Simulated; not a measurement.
# Mg3N3B, PBEsol: a self-consistent calculation at fixed positions

Program: an electronic-structure code (development build), plane waves with its own PAW datasets. The cell is a slab in vacuum. It was generated, and needn't be a real material.

## Input

Lengths are in Å, energies in eV and positions fractional. Keys for the starting density, mixing and convergence are left out.

```yaml
crystal:
  lattice:
    - [8.539964, 0.0, 0.0]
    - [0.170132, 3.072389, 0.0]
    - [0.0, 0.0, 17.21593864]
  atoms:
    - { symbol: Mg, position: [0.899882, 0.030404, 0.56214086] }
    - { symbol: Mg, position: [0.190251, 0.565632, 0.52235181] }
    - { symbol: Mg, position: [0.710336, 0.530153, 0.43785914] }
    - { symbol: "N", position: [0.951995, 0.481, 0.4862994] }
    - { symbol: "N", position: [0.310431, 0.000694, 0.4543568] }
    - { symbol: "N", position: [0.614311, 0.058763, 0.51307532] }
    - { symbol: B, position: [0.453679, 0.005977, 0.48580435] }
kpoints:
  mp_grid: { grid: [2, 6, 1], shift: [0.5, 0.5, 0.0] }
magnetization:
  spin_polarized: false
scf:
  occupations: { method: fermi_dirac }
hamiltonian:
  pseudopotentials: { kind: paw }
  xc: pbesol
basis:
  ecutwfc: 420
efield:
  axis: 3
  dipole_correction: true
```

## Result

- Free energy: -7023.2249 eV per cell, -1003.3178 eV per atom (its zero depends on the PAW datasets)
- Energy extrapolated to zero smearing: -7023.1842 eV per cell
- Valence electrons: 48
- k-points at the start of the run: 6
- Spin: not polarised

Electrons near each atom are the smooth valence density's integral over a sphere (radii in Å: Mg 1.40, N 1.02, B 1.15). The spheres may overlap, only waves up to 11 Å⁻¹ are summed, and the values aren't ionic charges.

| Atom | Electrons |
|---|---|
| Mg 1 | 9.23 |
| Mg 2 | 9.13 |
| Mg 3 | 9.08 |
| N 4 | 4.64 |
| N 5 | 4.98 |
| N 6 | 4.86 |
| B 7 | 3.99 |

Long-wave Fourier components of the smooth valence density, as its integral over the cell times exp(-iG·r), in electrons:

| h k l | d, Å | Re | Im |
|---|---|---|---|
| 0 0 1 | 17.216 | -45.5 | -0.35 |
| 0 0 2 | 8.608 | 38.8 | 0.63 |
| 1 0 0 | 8.527 | 5.38 | 5.05 |
| 1 0 1 | 7.641 | -4.12 | -0.19 |
| 1 0 -1 | 7.641 | -5.85 | -8.34 |
| 1 0 2 | 6.058 | 2.31 | -5.18 |
| 1 0 -2 | 6.058 | 5.56 | 9.40 |
| 0 0 3 | 5.739 | -29.3 | -0.70 |
| 1 0 3 | 4.761 | -0.30 | 10.0 |
| 1 0 -3 | 4.761 | -4.78 | -8.21 |
| 0 0 4 | 4.304 | 19.0 | 0.40 |
| 2 0 0 | 4.263 | -7.68 | 0.46 |
| 2 0 1 | 4.138 | 5.21 | 3.22 |
| 2 0 -1 | 4.138 | 9.18 | -3.41 |

This state isn't known to be the ground state.
